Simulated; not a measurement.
# S8Cu2Ho2Sm4, r2SCAN: a self-consistent calculation at fixed positions

Program: an electronic-structure code (development build), plane waves with its own PAW datasets. The cell is a known structure type with other elements put in, at an estimated volume. It was generated, and needn't be a real material.

## Input

Lengths are in Å, energies in eV and positions fractional. Keys for the starting density, mixing and convergence are left out.

```yaml
crystal:
  lattice:
    - [3.87909, 0.0, 0.0]
    - [1.939545, -6.633858, 0.0]
    - [0.0, 0.0, -13.310933]
  atoms:
    - { symbol: S, position: [0.26108, 0.47784, 0.38974] }
    - { symbol: S, position: [0.73892, 0.52216, 0.88974] }
    - { symbol: S, position: [0.73892, 0.52216, 0.61026] }
    - { symbol: S, position: [0.26108, 0.47784, 0.11026] }
    - { symbol: S, position: [0.4256, 0.1488, 0.75] }
    - { symbol: S, position: [0.5744, 0.8512, 0.25] }
    - { symbol: Cu, position: [0.83516, 0.32968, 0.75] }
    - { symbol: Cu, position: [0.16484, 0.67032, 0.25] }
    - { symbol: Ho, position: [0.10719, 0.78562, 0.75] }
    - { symbol: Ho, position: [0.89281, 0.21438, 0.25] }
    - { symbol: S, position: [0.0, 0.0, 0.0] }
    - { symbol: S, position: [0.0, 0.0, 0.5] }
    - { symbol: Sm, position: [0.36588, 0.26824, 0.93847] }
    - { symbol: Sm, position: [0.63412, 0.73176, 0.43847] }
    - { symbol: Sm, position: [0.63412, 0.73176, 0.06153] }
    - { symbol: Sm, position: [0.36588, 0.26824, 0.56153] }
kpoints:
  mp_grid: { grid: [5, 3, 2], shift: [0.0, 0.0, 0.0] }
magnetization:
  spin_polarized: false
scf:
  occupations: { method: fermi_dirac, width: 0.0321 }
  lower_state_search: standard
hamiltonian:
  pseudopotentials: { kind: paw }
  xc: r2scan
basis:
  ecutwfc: 500
```

## Result

- Free energy: -76206.3173 eV per cell, -4762.8948 eV per atom (its zero depends on the PAW datasets)
- Energy extrapolated to zero smearing: -76206.1670 eV per cell
- Valence electrons: 192
- k-points at the start of the run: 16
- Spin: not polarised

Electrons near each atom are the smooth valence density's integral over a sphere (radii in Å: S 1.32, Cu 1.40, Ho 1.40, Sm 1.40). The spheres may overlap, only waves up to 11 Å⁻¹ are summed, and the values aren't ionic charges.

| Atom | Electrons |
|---|---|
| S 1 | 5.59 |
| S 2 | 5.59 |
| S 3 | 5.59 |
| S 4 | 5.59 |
| S 5 | 5.61 |
| S 6 | 5.61 |
| Cu 7 | 19.00 |
| Cu 8 | 19.00 |
| Ho 9 | 18.78 |
| Ho 10 | 18.78 |
| S 11 | 5.46 |
| S 12 | 5.46 |
| Sm 13 | 13.90 |
| Sm 14 | 13.90 |
| Sm 15 | 13.90 |
| Sm 16 | 13.90 |

Long-wave Fourier components of the smooth valence density, as its integral over the cell times exp(-iG·r), in electrons:

| h k l | d, Å | Re | Im |
|---|---|---|---|
| 0 0 2 | 6.655 | -29.8 | 0.00 |
| 0 1 0 | 6.634 | -19.1 | 0.00 |
| 0 1 1 | 5.937 | 21.4 | 0.00 |
| 0 1 -1 | 5.937 | -21.4 | 0.00 |
| 0 1 2 | 4.699 | 5.12 | 0.00 |
| 0 1 -2 | 4.699 | 5.12 | 0.00 |
| 1 0 0 | 3.723 | 12.2 | 0.00 |
| 1 1 0 | 3.723 | 12.2 | 0.00 |
| 0 1 3 | 3.688 | 32.5 | 0.00 |
| 0 1 -3 | 3.688 | -32.5 | 0.00 |
| 1 0 1 | 3.586 | -2.40 | 0.00 |
| 1 0 -1 | 3.586 | 2.40 | 0.00 |
| 1 1 1 | 3.586 | 2.39 | 0.00 |
| 1 1 -1 | 3.586 | -2.39 | 0.00 |

This state isn't known to be the ground state.
